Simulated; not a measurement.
# Au2Gd2, PBE +U: a self-consistent calculation at fixed positions

Program: an electronic-structure code (development build), plane waves with its own PAW datasets. The cell matches entry 2310076 of the Crystallography Open Database, at 0.971 times its volume per atom.

## Input

Lengths are in Å, energies in eV and positions fractional. Keys for the starting density, mixing and convergence are left out.

```yaml
crystal:
  lattice:
    - [3.56552084, 0.0, 0.0]
    - [0.0, 7.13104168, 0.0]
    - [0.0, 0.0, 3.56552084]
  atoms:
    - { symbol: Au, position: [0.0, 0.0, 0.0] }
    - { symbol: Au, position: [0.0, 0.5, 0.0] }
    - { symbol: Gd, position: [0.5, 0.25, 0.5] }
    - { symbol: Gd, position: [0.5, 0.75, 0.5] }
kpoints:
  mp_grid: { grid: [5, 3, 5], shift: [0.5, 0.5, 0.5] }
magnetization:
  spin_polarized: true
scf:
  occupations: { method: fermi_dirac }
hamiltonian:
  pseudopotentials: { kind: paw }
  xc: pbe
  hubbard:
    projectors: all-electron-ortho-atomic
    sites: [{ species: Gd, l: f, u_eff: 3.65 }]
basis:
  ecutwfc: 420
```

## Result

- Free energy: -44966.0374 eV per cell, -11241.5094 eV per atom (its zero depends on the PAW datasets)
- Energy extrapolated to zero smearing: -44965.9784 eV per cell
- Valence electrons: 74
- k-points at the start of the run: 12
- Spin: collinear
- Total spin moment of the cell: about 15.1 μB

Electrons near each atom are the smooth valence density's integral over a sphere (radii in Å: Au 1.40, Gd 1.40). The spheres may overlap, only waves up to 11 Å⁻¹ are summed, and the values aren't ionic charges. The spin moments are the program's own, from other spheres that don't overlap.

| Atom | Electrons | Spin moment, μB |
|---|---|---|
| Au 1 | 17.92 | 0.05 |
| Au 2 | 17.92 | 0.05 |
| Gd 3 | 15.74 | 7.21 |
| Gd 4 | 15.74 | 7.21 |

Long-wave Fourier components of the smooth valence density, as its integral over the cell times exp(-iG·r), in electrons:

| h k l | d, Å | Re | Im |
|---|---|---|---|
| 0 0 1 | 3.566 | 3.11 | 0.00 |
| 0 2 0 | 3.566 | 3.11 | 0.00 |
| 1 0 0 | 3.566 | 3.11 | 0.00 |
| 0 2 1 | 2.521 | 37.0 | 0.00 |
| 0 2 -1 | 2.521 | 37.0 | 0.00 |
| 1 0 1 | 2.521 | 37.0 | 0.00 |
| 1 0 -1 | 2.521 | 37.0 | 0.00 |
| 1 2 0 | 2.521 | 37.0 | 0.00 |
| 1 -2 0 | 2.521 | 37.0 | 0.00 |
| 1 2 1 | 2.059 | 0.94 | 0.00 |
| 1 2 -1 | 2.059 | 0.94 | 0.00 |
| 1 -2 1 | 2.059 | 0.94 | 0.00 |
| 1 -2 -1 | 2.059 | 0.94 | 0.00 |
| 0 0 2 | 1.783 | 21.9 | 0.00 |

This state isn't known to be the ground state.
